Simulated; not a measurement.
# CaSn3, PBEsol: a self-consistent calculation at fixed positions

Program: an electronic-structure code (development build), plane waves with its own PAW datasets. The cell is a known structure type with other elements put in, then strained and with its atoms displaced. It was generated, and needn't be a real material.

## Input

Lengths are in Å, energies in eV and positions fractional. Keys for the starting density, mixing and convergence are left out.

```yaml
crystal:
  lattice:
    - [4.771925, -0.066011, 0.012487]
    - [-0.066011, 4.700238, 0.002852]
    - [0.012487, 0.002852, 4.813017]
  atoms:
    - { symbol: Ca, position: [0.037329, 0.958006, 0.051376] }
    - { symbol: Sn, position: [0.014212, 0.527691, 0.527126] }
    - { symbol: Sn, position: [0.565701, 0.025991, 0.508301] }
    - { symbol: Sn, position: [0.502649, 0.568208, 0.947942] }
kpoints:
  mp_grid: { grid: [4, 4, 4], shift: [0.0, 0.0, 0.0] }
magnetization:
  spin_polarized: false
scf:
  occupations: { method: fermi_dirac }
  lower_state_search: "off"
hamiltonian:
  pseudopotentials: { kind: paw }
  xc: pbesol
basis:
  ecutwfc: 420
```

## Result

- Free energy: -19644.3484 eV per cell, -4911.0871 eV per atom (its zero depends on the PAW datasets)
- Energy extrapolated to zero smearing: -19644.3157 eV per cell
- Valence electrons: 52
- k-points at the start of the run: 36
- Spin: not polarised

Electrons near each atom are the smooth valence density's integral over a sphere (radii in Å: Ca 1.40, Sn 1.40). The spheres may overlap, only waves up to 11 Å⁻¹ are summed, and the values aren't ionic charges.

| Atom | Electrons |
|---|---|
| Ca 1 | 8.53 |
| Sn 2 | 12.22 |
| Sn 3 | 12.21 |
| Sn 4 | 12.24 |

Long-wave Fourier components of the smooth valence density, as its integral over the cell times exp(-iG·r), in electrons:

| h k l | d, Å | Re | Im |
|---|---|---|---|
| 0 0 1 | 4.813 | -4.23 | 3.54 |
| 1 0 0 | 4.771 | -2.74 | 1.85 |
| 0 1 0 | 4.699 | -2.66 | 6.64 |
| 1 0 1 | 3.397 | -4.02 | -7.73 |
| 1 -1 0 | 3.395 | -4.08 | 2.09 |
| 1 0 -1 | 3.379 | -2.93 | -0.32 |
| 0 1 1 | 3.364 | -3.14 | -0.52 |
| 0 1 -1 | 3.360 | -1.41 | 10.5 |
| 1 1 0 | 3.302 | -1.94 | 3.52 |
| 1 -1 1 | 2.778 | 23.9 | -1.61 |
| 1 -1 -1 | 2.771 | 27.3 | 0.16 |
| 1 1 1 | 2.729 | 25.1 | -9.87 |
| 1 1 -1 | 2.717 | 23.9 | -7.79 |
| 0 0 2 | 2.406 | 21.4 | -1.52 |

This state isn't known to be the ground state.
